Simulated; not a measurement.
# Na2Eu2As2Se8, r2SCAN: a self-consistent calculation at fixed positions

Program: an electronic-structure code (development build), plane waves with its own PAW datasets. The cell is a known structure type with other elements put in, at an estimated volume. It was generated, and needn't be a real material.

## Input

Lengths are in Å, energies in eV and positions fractional. Keys for the starting density, mixing and convergence are left out.

```yaml
crystal:
  lattice:
    - [-10.423255, 0.0, 0.0]
    - [0.0, -5.192602, 3.525517]
    - [0.0, 5.192602, 3.525517]
  atoms:
    - { symbol: Na, position: [0.75, 0.7772, 0.4094] }
    - { symbol: Na, position: [0.25, 0.4094, 0.7772] }
    - { symbol: Eu, position: [0.5, 0.03778, 0.03778] }
    - { symbol: Eu, position: [0.0, 0.03778, 0.03778] }
    - { symbol: As, position: [0.25, 0.78297, 0.34903] }
    - { symbol: As, position: [0.75, 0.34903, 0.78297] }
    - { symbol: Se, position: [0.4285, 0.5986, 0.1728] }
    - { symbol: Se, position: [0.5715, 0.1728, 0.5986] }
    - { symbol: Se, position: [0.0715, 0.5986, 0.1728] }
    - { symbol: Se, position: [0.9285, 0.1728, 0.5986] }
    - { symbol: Se, position: [0.25, 0.8603, 0.7297] }
    - { symbol: Se, position: [0.75, 0.7297, 0.8603] }
    - { symbol: Se, position: [0.75, 0.3113, 0.1275] }
    - { symbol: Se, position: [0.25, 0.1275, 0.3113] }
kpoints:
  mp_grid: { grid: [2, 3, 3], shift: [0.5, 0.5, 0.5] }
magnetization:
  spin_polarized: false
scf:
  occupations: { method: fermi_dirac, width: 0.0171 }
  lower_state_search: standard
hamiltonian:
  pseudopotentials: { kind: paw }
  xc: r2scan
basis:
  ecutwfc: 500
```

## Result

- Free energy: -74090.3098 eV per cell, -5292.1650 eV per atom (its zero depends on the PAW datasets)
- Energy extrapolated to zero smearing: -74090.2973 eV per cell
- Valence electrons: 210
- k-points at the start of the run: 4
- Spin: not polarised

Electrons near each atom are the smooth valence density's integral over a sphere (radii in Å: Na 1.40, Eu 1.40, As 1.40, Se 1.40). The spheres may overlap, only waves up to 11 Å⁻¹ are summed, and the values aren't ionic charges.

| Atom | Electrons |
|---|---|
| Na 1 | 8.23 |
| Na 2 | 8.23 |
| Eu 3 | 14.64 |
| Eu 4 | 14.64 |
| As 5 | 14.58 |
| As 6 | 14.58 |
| Se 7 | 15.13 |
| Se 8 | 15.13 |
| Se 9 | 15.13 |
| Se 10 | 15.13 |
| Se 11 | 15.18 |
| Se 12 | 15.18 |
| Se 13 | 15.22 |
| Se 14 | 15.22 |

Long-wave Fourier components of the smooth valence density, as its integral over the cell times exp(-iG·r), in electrons:

| h k l | d, Å | Re | Im |
|---|---|---|---|
| 0 1 0 | 5.833 | 18.8 | -7.83 |
| 0 0 1 | 5.833 | 18.8 | -7.83 |
| 2 0 0 | 5.212 | -35.2 | 0.00 |
| 0 1 -1 | 5.193 | -26.4 | 0.00 |
| 1 0 1 | 5.090 | -28.1 | 12.0 |
| 1 0 -1 | 5.090 | 28.1 | 12.0 |
| 1 1 0 | 5.090 | 28.1 | -12.0 |
| 1 -1 0 | 5.090 | -28.1 | -12.0 |
| 1 1 -1 | 4.648 | -4.10 | 0.00 |
| 1 -1 1 | 4.648 | 4.10 | 0.00 |
| 2 0 1 | 3.886 | 15.8 | -16.9 |
| 2 0 -1 | 3.886 | 15.8 | 16.9 |
| 2 1 0 | 3.886 | 15.8 | -16.9 |
| 2 -1 0 | 3.886 | 15.8 | 16.9 |

This state isn't known to be the ground state.
